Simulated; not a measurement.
# Pd4Se8, PBEsol: a self-consistent calculation at fixed positions

Program: an electronic-structure code (development build), plane waves with its own PAW datasets. The cell is a known structure type with other elements put in, then strained and with its atoms displaced. It was generated, and needn't be a real material.

## Input

Lengths are in Å, energies in eV and positions fractional. Keys for the starting density, mixing and convergence are left out.

```yaml
crystal:
  lattice:
    - [6.129573, -0.034142, 0.022419]
    - [-0.034142, 5.938953, 0.064873]
    - [0.022419, 0.064873, 6.017573]
  atoms:
    - { symbol: Pd, position: [0.009219, 0.022513, 0.003594] }
    - { symbol: Pd, position: [0.521812, 0.002748, 0.500949] }
    - { symbol: Pd, position: [0.524675, 0.47995, 0.006005] }
    - { symbol: Pd, position: [0.990617, 0.506845, 0.481822] }
    - { symbol: Se, position: [0.375136, 0.373311, 0.394603] }
    - { symbol: Se, position: [0.119845, 0.628118, 0.906344] }
    - { symbol: Se, position: [0.903625, 0.118907, 0.613827] }
    - { symbol: Se, position: [0.57029, 0.845878, 0.091026] }
    - { symbol: Se, position: [0.586601, 0.609681, 0.608483] }
    - { symbol: Se, position: [0.838052, 0.338047, 0.188809] }
    - { symbol: Se, position: [0.080493, 0.871108, 0.398151] }
    - { symbol: Se, position: [0.357968, 0.126484, 0.874966] }
kpoints:
  mp_grid: { grid: [3, 3, 3], shift: [0.5, 0.0, 0.0] }
magnetization:
  spin_polarized: true
scf:
  occupations: { method: methfessel_paxton, width: 0.1055 }
hamiltonian:
  pseudopotentials: { kind: paw }
  xc: pbesol
basis:
  ecutwfc: 420
```

## Result

- Free energy: -71021.1751 eV per cell, -5918.4313 eV per atom (its zero depends on the PAW datasets)
- Energy extrapolated to zero smearing: -71021.1754 eV per cell
- Valence electrons: 200
- k-points at the start of the run: 14
- Spin: collinear, with every site's spin moment under 0.01 μB

Electrons near each atom are the smooth valence density's integral over a sphere (radii in Å: Pd 1.40, Se 1.40). The spheres may overlap, only waves up to 11 Å⁻¹ are summed, and the values aren't ionic charges.

| Atom | Electrons |
|---|---|
| Pd 1 | 17.55 |
| Pd 2 | 17.42 |
| Pd 3 | 17.70 |
| Pd 4 | 17.73 |
| Se 5 | 15.16 |
| Se 6 | 14.89 |
| Se 7 | 15.25 |
| Se 8 | 15.14 |
| Se 9 | 15.14 |
| Se 10 | 15.31 |
| Se 11 | 15.27 |
| Se 12 | 15.19 |

Long-wave Fourier components of the smooth valence density, as the integral over the cell of the density times exp(-iG·r), in electrons:

| h k l | d, Å | Re | Im |
|---|---|---|---|
| 1 0 0 | 6.129 | -1.75 | 0.55 |
| 0 0 1 | 6.016 | -5.09 | -4.58 |
| 0 1 0 | 5.938 | 0.01 | -4.54 |
| 1 0 1 | 4.310 | 0.79 | -8.75 |
| 1 -1 0 | 4.289 | 4.77 | -1.44 |
| 1 0 -1 | 4.277 | -13.2 | -2.54 |
| 0 1 1 | 4.273 | 0.29 | 7.73 |
| 1 1 0 | 4.240 | 10.6 | -4.85 |
| 0 1 -1 | 4.181 | 5.52 | -3.87 |
| 1 -1 -1 | 3.510 | 14.2 | -9.47 |
| 1 1 1 | 3.501 | 13.9 | -10.5 |
| 1 -1 1 | 3.475 | 12.4 | 4.54 |
| 1 1 -1 | 3.433 | 16.4 | -3.18 |
| 2 0 0 | 3.065 | 61.2 | -3.50 |

This state isn't known to be the ground state.
